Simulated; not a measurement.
# Nb2B2O8, a composed functional: a self-consistent calculation at fixed positions

Program: an electronic-structure code (development build), plane waves with its own PAW datasets. The cell is strained, with displaced atoms. It was generated, and needn't be a real material.

## Input

Lengths are in Å, energies in eV and positions fractional. Keys for the starting density, mixing and convergence are left out.

```yaml
crystal:
  lattice:
    - [-3.060162, 3.081316, 2.743305]
    - [3.036714, -3.074269, 2.708698]
    - [3.089758, 3.103865, -2.735307]
  atoms:
    - { symbol: Nb, position: [0.872109, 0.107067, 0.767558] }
    - { symbol: Nb, position: [0.111838, 0.878744, 0.255939] }
    - { symbol: B, position: [0.658906, 0.380118, 0.258017] }
    - { symbol: B, position: [0.378032, 0.612484, 0.758638] }
    - { symbol: O, position: [0.276836, 0.173981, 0.098391] }
    - { symbol: O, position: [0.198948, 0.636343, 0.945794] }
    - { symbol: O, position: [0.624925, 0.174097, 0.414597] }
    - { symbol: O, position: [0.193046, 0.267328, 0.56986] }
    - { symbol: O, position: [0.747084, 0.81175, 0.933473] }
    - { symbol: O, position: [0.810578, 0.758786, 0.474087] }
    - { symbol: O, position: [0.386733, 0.814525, 0.586518] }
    - { symbol: O, position: [0.806515, 0.370882, 0.041814] }
kpoints:
  mp_grid: { grid: [5, 5, 4], shift: [0.0, 0.0, 0.0] }
magnetization:
  spin_polarized: false
scf:
  occupations: { method: gaussian, width: 0.0419 }
  lower_state_search: "off"
hamiltonian:
  pseudopotentials: { kind: paw }
  xc: { exchange: r2scan, correlation: pbesol }
basis:
  ecutwfc: 500
```

## Result

- Free energy: -14025.3091 eV per cell, -1168.7758 eV per atom (its zero depends on the PAW datasets)
- Energy extrapolated to zero smearing: -14025.3091 eV per cell
- Valence electrons: 80
- k-points at the start of the run: 51
- Spin: not polarised

Electrons near each atom are the smooth valence density's integral over a sphere (radii in Å: Nb 1.40, B 1.15, O 0.95). The spheres may overlap, only waves up to 11 Å⁻¹ are summed, and the values aren't ionic charges.

| Atom | Electrons |
|---|---|
| Nb 1 | 12.54 |
| Nb 2 | 12.18 |
| B 3 | 4.24 |
| B 4 | 4.74 |
| O 5 | 5.97 |
| O 6 | 5.93 |
| O 7 | 5.93 |
| O 8 | 6.03 |
| O 9 | 6.06 |
| O 10 | 6.00 |
| O 11 | 5.95 |
| O 12 | 6.02 |

Long-wave Fourier components of the smooth valence density, as the integral over the cell of the density times exp(-iG·r), in electrons:

| h k l | d, Å | Re | Im |
|---|---|---|---|
| 0 0 1 | 4.374 | 0.77 | 0.90 |
| 1 -1 0 | 4.332 | 0.83 | 0.34 |
| 1 0 0 | 4.095 | 8.97 | 1.03 |
| 1 0 -1 | 4.090 | 10.7 | 0.74 |
| 0 1 -1 | 4.084 | -6.26 | 0.33 |
| 0 1 0 | 4.055 | 11.9 | 1.04 |
| 1 -1 1 | 3.092 | -23.8 | 0.10 |
| 1 -1 -1 | 3.063 | 19.8 | -1.16 |
| 1 1 -1 | 2.726 | 2.01 | -0.45 |
| 0 1 -2 | 2.472 | -1.06 | 1.14 |
| 1 0 1 | 2.469 | 1.69 | 0.66 |
| 1 0 -2 | 2.466 | 6.48 | 1.24 |
| 2 -1 0 | 2.462 | 3.56 | -0.29 |
| 2 -1 -1 | 2.453 | -2.37 | 0.33 |

This state isn't known to be the ground state.
